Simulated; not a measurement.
# F6CaPb, r2SCAN with spin-orbit coupling: a self-consistent calculation at fixed positions

Program: an electronic-structure code (development build), plane waves with its own PAW datasets. The cell matches entry 1537423 of the Crystallography Open Database, at 1.036 times its volume per atom.

## Input

Lengths are in Å, energies in eV and positions fractional. Keys for the starting density, mixing and convergence are left out.

```yaml
crystal:
  lattice:
    - [0.0, 4.2879, 4.2879]
    - [4.2879, 0.0, 4.2879]
    - [4.2879, 4.2879, 0.0]
  atoms:
    - { symbol: F, position: [0.75, 0.25, 0.25] }
    - { symbol: F, position: [0.25, 0.75, 0.25] }
    - { symbol: F, position: [0.25, 0.75, 0.75] }
    - { symbol: F, position: [0.75, 0.25, 0.75] }
    - { symbol: F, position: [0.25, 0.25, 0.75] }
    - { symbol: F, position: [0.75, 0.75, 0.25] }
    - { symbol: Ca, position: [0.5, 0.5, 0.5] }
    - { symbol: Pb, position: [0.0, 0.0, 0.0] }
kpoints:
  mp_grid: { grid: [4, 4, 4], shift: [0.0, 0.0, 0.0] }
magnetization:
  noncollinear: true
  spin_orbit: true
scf:
  occupations: { method: fermi_dirac }
hamiltonian:
  pseudopotentials: { kind: paw_fr }
  xc: r2scan
basis:
  ecutwfc: 500
```

## Result

- Free energy: -18571.8684 eV per cell, -2321.4835 eV per atom (its zero depends on the PAW datasets)
- Energy extrapolated to zero smearing: -18571.8684 eV per cell
- Valence electrons: 66
- k-points at the start of the run: 8
- Spin: spinor wavefunctions, with every site's spin moment under 0.01 μB

Electrons near each atom are the smooth valence density's integral over a sphere (radii in Å: F 0.96, Ca 1.40, Pb 1.40). The spheres may overlap, only waves up to 11 Å⁻¹ are summed, and the values aren't ionic charges.

| Atom | Electrons |
|---|---|
| F 1 | 6.71 |
| F 2 | 6.71 |
| F 3 | 6.71 |
| F 4 | 6.71 |
| F 5 | 6.71 |
| F 6 | 6.71 |
| Ca 7 | 8.82 |
| Pb 8 | 11.88 |

Long-wave Fourier components of the smooth valence density, as its integral over the cell times exp(-iG·r), in electrons:

| h k l | d, Å | Re | Im |
|---|---|---|---|
| 0 0 1 | 4.951 | 2.77 | 0.00 |
| 0 1 0 | 4.951 | 2.77 | 0.00 |
| 1 0 0 | 4.951 | 2.77 | 0.00 |
| 1 1 1 | 4.951 | 2.77 | 0.00 |
| 0 1 1 | 4.288 | 29.2 | 0.00 |
| 1 0 1 | 4.288 | 29.2 | 0.00 |
| 1 1 0 | 4.288 | 29.2 | 0.00 |
| 0 1 -1 | 3.032 | 1.99 | 0.00 |
| 1 0 -1 | 3.032 | 1.99 | 0.00 |
| 1 1 2 | 3.032 | 1.99 | 0.00 |
| 1 2 1 | 3.032 | 1.99 | 0.00 |
| 1 -1 0 | 3.032 | 1.99 | 0.00 |
| 2 1 1 | 3.032 | 1.99 | 0.00 |
| 1 1 -1 | 2.586 | 1.39 | 0.00 |

This state isn't known to be the ground state.
